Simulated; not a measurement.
# RbBr, PBE +U: a self-consistent calculation at fixed positions

Program: an electronic-structure code (development build), plane waves with its own PAW datasets. The cell is a known structure type with other elements put in, at an estimated volume. It was generated, and needn't be a real material.

## Input

Lengths are in Å, energies in eV and positions fractional. Keys for the starting density, mixing and convergence are left out.

```yaml
crystal:
  lattice:
    - [0.0, 3.310587, 3.310587]
    - [3.310587, 0.0, 3.310587]
    - [3.310587, 3.310587, 0.0]
  atoms:
    - { symbol: Rb, position: [0.5, 0.5, 0.5] }
    - { symbol: Br, position: [0.0, 0.0, 0.0] }
kpoints:
  mp_grid: { grid: [5, 5, 5], shift: [0.0, 0.0, 0.0] }
magnetization:
  spin_polarized: false
scf:
  occupations: { method: fermi_dirac }
  lower_state_search: "off"
hamiltonian:
  pseudopotentials: { kind: paw }
  xc: pbe
  hubbard:
    projectors: all-electron-ortho-atomic
    sites: [{ species: Br, l: p, u_eff: 2.9 }]
basis:
  ecutwfc: 420
```

## Result

- Free energy: -6053.6842 eV per cell, -3026.8421 eV per atom (its zero depends on the PAW datasets)
- Energy extrapolated to zero smearing: -6053.6842 eV per cell
- Valence electrons: 16
- k-points at the start of the run: 10
- Spin: not polarised

Electrons near each atom are the smooth valence density's integral over a sphere (radii in Å: Rb 1.40, Br 1.40). The spheres may overlap, only waves up to 11 Å⁻¹ are summed, and the values aren't ionic charges.

| Atom | Electrons |
|---|---|
| Rb 1 | 7.48 |
| Br 2 | 6.18 |

Eigenvalues of the Hubbard occupation matrices (for one spin):

- Br 2 4p: 0.97 0.97 0.97

Long-wave Fourier components of the smooth valence density, as its integral over the cell times exp(-iG·r), in electrons:

| h k l | d, Å | Re | Im |
|---|---|---|---|
| 0 0 1 | 3.823 | -1.18 | 0.00 |
| 0 1 0 | 3.823 | -1.18 | 0.00 |
| 1 0 0 | 3.823 | -1.18 | 0.00 |
| 1 1 1 | 3.823 | -1.18 | 0.00 |
| 0 1 1 | 3.311 | 8.20 | 0.00 |
| 1 0 1 | 3.311 | 8.20 | 0.00 |
| 1 1 0 | 3.311 | 8.20 | 0.00 |
| 0 1 -1 | 2.341 | 4.27 | 0.00 |
| 1 0 -1 | 2.341 | 4.27 | 0.00 |
| 1 1 2 | 2.341 | 4.27 | 0.00 |
| 1 2 1 | 2.341 | 4.27 | 0.00 |
| 1 -1 0 | 2.341 | 4.27 | 0.00 |
| 2 1 1 | 2.341 | 4.27 | 0.00 |
| 0 1 2 | 1.996 | -1.12 | 0.00 |

This state isn't known to be the ground state.
